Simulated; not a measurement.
# Se4Sc2NaCr, a composed functional +U: a self-consistent calculation at fixed positions

Program: an electronic-structure code (development build), plane waves with its own PAW datasets. The cell is a stack of two films. It was generated, and needn't be a real material.

## Input

Lengths are in Å, energies in eV and positions fractional. Keys for the starting density, mixing and convergence are left out.

```yaml
crystal:
  lattice:
    - [3.827839, 0.020151, -0.024332]
    - [1.931368, 3.328093, -0.000745]
    - [-0.087165, 0.047244, 13.65097]
  atoms:
    - { symbol: Se, position: [0.85155, 0.901728, 0.180048] }
    - { symbol: Se, position: [0.155497, 0.143765, 0.413432] }
    - { symbol: Sc, position: [0.111498, 0.224384, 0.039971] }
    - { symbol: Sc, position: [0.537894, 0.541801, 0.281704] }
    - { symbol: Na, position: [0.70238, 0.025101, 0.570484] }
    - { symbol: Cr, position: [0.991202, 0.341103, 0.834642] }
    - { symbol: Se, position: [0.391682, 0.57126, 0.713886] }
    - { symbol: Se, position: [0.674976, 0.970626, 0.900155] }
kpoints:
  mp_grid: { grid: [5, 5, 2], shift: [0.0, 0.0, 0.5] }
magnetization:
  spin_polarized: false
scf:
  occupations: { method: gaussian, width: 0.0126 }
  lower_state_search: "off"
hamiltonian:
  pseudopotentials: { kind: paw }
  xc: { exchange: r2scan, correlation: pbesol }
  hubbard:
    projectors: all-electron-ortho-atomic
    sites: [{ species: Cr, l: d, u_eff: 7.0 }]
basis:
  ecutwfc: 500
```

## Result

- Free energy: -31105.4897 eV per cell, -3888.1862 eV per atom (its zero depends on the PAW datasets)
- Energy extrapolated to zero smearing: -31105.4894 eV per cell
- Valence electrons: 109
- k-points at the start of the run: 25
- Spin: not polarised

Electrons near each atom are the smooth valence density's integral over a sphere (radii in Å: Se 1.40, Sc 1.40, Na 1.40, Cr 1.40). The spheres may overlap, only waves up to 11 Å⁻¹ are summed, and the values aren't ionic charges.

| Atom | Electrons |
|---|---|
| Se 1 | 15.34 |
| Se 2 | 15.10 |
| Sc 3 | 9.40 |
| Sc 4 | 9.54 |
| Na 5 | 8.27 |
| Cr 6 | 13.37 |
| Se 7 | 15.15 |
| Se 8 | 15.47 |

Eigenvalues of the Hubbard occupation matrices (for one spin):

- Cr 6 3d: 0.05 0.16 0.24 0.95 0.98

Long-wave Fourier components of the smooth valence density, as its integral over the cell times exp(-iG·r), in electrons:

| h k l | d, Å | Re | Im |
|---|---|---|---|
| 0 0 1 | 13.650 | 9.48 | 4.76 |
| 0 0 2 | 6.825 | -12.6 | 13.1 |
| 0 0 3 | 4.550 | -10.2 | 0.96 |
| 0 0 4 | 3.413 | -9.36 | 11.7 |
| 1 1 0 | 3.331 | -2.44 | 1.60 |
| 0 1 0 | 3.318 | 13.6 | -9.64 |
| 1 0 0 | 3.300 | 5.57 | 7.09 |
| 1 1 -1 | 3.241 | -7.84 | 6.76 |
| 1 1 1 | 3.230 | -14.5 | 4.56 |
| 0 1 1 | 3.229 | 5.72 | -10.1 |
| 0 1 -1 | 3.219 | -0.07 | 12.5 |
| 1 0 -1 | 3.219 | 6.53 | 20.5 |
| 1 0 1 | 3.197 | 9.85 | 3.15 |
| 1 1 -2 | 3.002 | -41.0 | 8.70 |

This state isn't known to be the ground state.
